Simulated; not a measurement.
# Li2Be2B2O6, PBE: a self-consistent calculation at fixed positions

Program: an electronic-structure code (development build), plane waves with its own PAW datasets. The cell is a slab in vacuum. It was generated, and needn't be a real material.

## Input

Lengths are in Å, energies in eV and positions fractional. Keys for the starting density, mixing and convergence are left out.

```yaml
crystal:
  lattice:
    - [5.877225, 0.0, 0.0]
    - [1.467642, 4.636506, 0.0]
    - [0.0, 0.0, 20.14878528]
  atoms:
    - { symbol: Li, position: [0.184571, 0.791937, 0.4289025] }
    - { symbol: Li, position: [0.001762, 0.569015, 0.57219709] }
    - { symbol: Be, position: [0.477835, 0.623733, 0.54537557] }
    - { symbol: Be, position: [0.713313, 0.740846, 0.4547796] }
    - { symbol: B, position: [0.345432, 0.218499, 0.48066461] }
    - { symbol: B, position: [0.845584, 0.138836, 0.51735471] }
    - { symbol: O, position: [0.333586, 0.373026, 0.53588698] }
    - { symbol: O, position: [0.851004, 0.985557, 0.46281473] }
    - { symbol: O, position: [0.274746, 0.365664, 0.42186166] }
    - { symbol: O, position: [0.911092, 0.994359, 0.57813834] }
    - { symbol: O, position: [0.773301, 0.466168, 0.51416757] }
    - { symbol: O, position: [0.425223, 0.89056, 0.48527749] }
kpoints:
  mp_grid: { grid: [3, 4, 1], shift: [0.0, 0.0, 0.0] }
magnetization:
  spin_polarized: false
scf:
  occupations: { method: fermi_dirac, width: 0.029 }
  lower_state_search: "off"
hamiltonian:
  pseudopotentials: { kind: paw }
  xc: pbe
efield:
  axis: 3
  dipole_correction: true
  amplitude: -0.133
basis:
  ecutwfc: 420
```

## Result

- Free energy: -4319.9054 eV per cell, -359.9921 eV per atom (its zero depends on the PAW datasets)
- Energy extrapolated to zero smearing: -4319.9054 eV per cell
- Valence electrons: 52
- k-points at the start of the run: 7
- Spin: not polarised

Electrons near each atom are the smooth valence density's integral over a sphere (radii in Å: Li 1.40, Be 1.31, B 1.15, O 0.95). The spheres may overlap, only waves up to 11 Å⁻¹ are summed, and the values aren't ionic charges.

| Atom | Electrons |
|---|---|
| Li 1 | 3.13 |
| Li 2 | 3.17 |
| Be 3 | 2.61 |
| Be 4 | 2.86 |
| B 5 | 4.99 |
| B 6 | 4.94 |
| O 7 | 5.93 |
| O 8 | 5.96 |
| O 9 | 5.78 |
| O 10 | 5.76 |
| O 11 | 5.82 |
| O 12 | 5.83 |

Long-wave Fourier components of the smooth valence density, as its integral over the cell times exp(-iG·r), in electrons:

| h k l | d, Å | Re | Im |
|---|---|---|---|
| 0 0 1 | 20.149 | -48.9 | -0.06 |
| 0 0 2 | 10.074 | 40.4 | 0.13 |
| 0 0 3 | 6.716 | -28.6 | -0.20 |
| 1 0 0 | 5.603 | 2.32 | -1.25 |
| 1 0 1 | 5.398 | -5.34 | 3.35 |
| 1 0 -1 | 5.398 | 2.21 | -1.81 |
| 0 0 4 | 5.037 | 16.4 | 0.26 |
| 1 0 2 | 4.897 | 5.86 | -3.81 |
| 1 0 -2 | 4.897 | -6.79 | 4.86 |
| 0 1 0 | 4.636 | 1.92 | -3.97 |
| 0 1 1 | 4.518 | -1.91 | 3.92 |
| 0 1 -1 | 4.518 | -1.58 | 3.34 |
| 1 0 3 | 4.303 | -3.69 | 2.49 |
| 1 0 -3 | 4.303 | 10.0 | -7.00 |

This state isn't known to be the ground state.
